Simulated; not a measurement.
# CZr, a composed functional: a self-consistent calculation at fixed positions

Program: an electronic-structure code (development build), plane waves with its own PAW datasets. The cell matches entry 1539492 of the Crystallography Open Database, at 0.992 times its volume per atom.

## Input

Lengths are in Å, energies in eV and positions fractional. Keys for the starting density, mixing and convergence are left out.

```yaml
crystal:
  lattice:
    - [0.0, 2.358828, 2.358828]
    - [2.358828, 0.0, 2.358828]
    - [2.358828, 2.358828, 0.0]
  atoms:
    - { symbol: C, position: [0.0, 0.0, 0.0] }
    - { symbol: Zr, position: [0.5, 0.5, 0.5] }
kpoints:
  mp_grid: { grid: [7, 7, 7], shift: [0.0, 0.0, 0.0] }
magnetization:
  spin_polarized: false
scf:
  occupations: { method: tetrahedron }
  lower_state_search: "off"
hamiltonian:
  pseudopotentials: { kind: paw }
  xc: { exchange: r2scan, correlation: pbesol }
basis:
  ecutwfc: 500
```

## Result

- Free energy: -4456.7218 eV per cell, -2228.3609 eV per atom (its zero depends on the PAW datasets)
- Valence electrons: 16
- k-points at the start of the run: 20
- Spin: not polarised

Electrons near each atom are the smooth valence density's integral over a sphere (radii in Å: C 1.06, Zr 1.40). The spheres may overlap, only waves up to 11 Å⁻¹ are summed, and the values aren't ionic charges.

| Atom | Electrons |
|---|---|
| C 1 | 3.89 |
| Zr 2 | 10.18 |

Long-wave Fourier components of the smooth valence density, as its integral over the cell times exp(-iG·r), in electrons:

| h k l | d, Å | Re | Im |
|---|---|---|---|
| 0 0 1 | 2.724 | -3.03 | 0.00 |
| 0 1 0 | 2.724 | -3.03 | 0.00 |
| 1 0 0 | 2.724 | -3.03 | 0.00 |
| 1 1 1 | 2.724 | -3.03 | 0.00 |
| 0 1 1 | 2.359 | 6.02 | 0.00 |
| 1 0 1 | 2.359 | 6.02 | 0.00 |
| 1 1 0 | 2.359 | 6.02 | 0.00 |
| 0 1 -1 | 1.668 | 2.66 | 0.00 |
| 1 0 -1 | 1.668 | 2.66 | 0.00 |
| 1 1 2 | 1.668 | 2.66 | 0.00 |
| 1 -1 0 | 1.668 | 2.66 | 0.00 |
| 1 2 1 | 1.668 | 2.66 | 0.00 |
| 2 1 1 | 1.668 | 2.66 | 0.00 |
| 0 1 2 | 1.422 | -0.88 | 0.00 |

This state isn't known to be the ground state.
